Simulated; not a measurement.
# Pr2H2I2, PBE: a self-consistent calculation at fixed positions

Program: an electronic-structure code (development build), plane waves with its own PAW datasets. The cell is a known structure type with other elements put in, then strained and with its atoms displaced. It was generated, and needn't be a real material.

## Input

Lengths are in Å, energies in eV and positions fractional. Keys for the starting density, mixing and convergence are left out.

```yaml
crystal:
  lattice:
    - [4.159725, 0.055156, 0.057667]
    - [0.055156, 4.205269, -0.02509]
    - [0.135974, -0.059159, 9.270862]
  atoms:
    - { symbol: Pr, position: [0.966405, 0.532625, 0.129098] }
    - { symbol: Pr, position: [0.515293, 0.975313, 0.88809] }
    - { symbol: H, position: [0.00613, 0.985965, 0.03081] }
    - { symbol: H, position: [0.47926, 0.516683, 0.001882] }
    - { symbol: I, position: [0.967255, 0.516433, 0.686856] }
    - { symbol: I, position: [0.516008, 0.99556, 0.317257] }
kpoints:
  mp_grid: { grid: [4, 4, 2], shift: [0.0, 0.0, 0.0] }
magnetization:
  spin_polarized: false
scf:
  occupations: { method: fermi_dirac }
  lower_state_search: "off"
hamiltonian:
  pseudopotentials: { kind: paw }
  xc: pbe
basis:
  ecutwfc: 420
```

## Result

- Free energy: -28930.5289 eV per cell, -4821.7548 eV per atom (its zero depends on the PAW datasets)
- Energy extrapolated to zero smearing: -28930.0194 eV per cell
- Valence electrons: 62
- k-points at the start of the run: 20
- Spin: not polarised

Electrons near each atom are the smooth valence density's integral over a sphere (radii in Å: Pr 1.40, H 0.66, I 1.40). The spheres may overlap, only waves up to 11 Å⁻¹ are summed, and the values aren't ionic charges.

| Atom | Electrons |
|---|---|
| Pr 1 | 10.46 |
| Pr 2 | 10.43 |
| H 3 | 0.68 |
| H 4 | 0.68 |
| I 5 | 15.10 |
| I 6 | 15.11 |

Long-wave Fourier components of the smooth valence density, as its integral over the cell times exp(-iG·r), in electrons:

| h k l | d, Å | Re | Im |
|---|---|---|---|
| 0 0 1 | 9.268 | 6.18 | -0.95 |
| 0 0 2 | 4.634 | -15.3 | -0.04 |
| 0 1 0 | 4.204 | 0.13 | 4.87 |
| 1 0 0 | 4.157 | -0.33 | 6.26 |
| 0 1 -1 | 3.847 | 0.73 | 13.9 |
| 1 0 1 | 3.835 | -0.79 | 11.8 |
| 0 1 1 | 3.810 | -0.21 | -10.8 |
| 1 0 -1 | 3.753 | 0.24 | -11.6 |
| 1 0 2 | 3.140 | -0.20 | -29.5 |
| 0 1 -2 | 3.134 | 0.69 | -27.4 |
| 0 1 2 | 3.094 | 2.43 | 25.6 |
| 0 0 3 | 3.089 | 13.4 | 0.02 |
| 1 0 -2 | 3.051 | -2.93 | 24.1 |
| 1 1 0 | 2.996 | -29.8 | -0.61 |

This state isn't known to be the ground state.
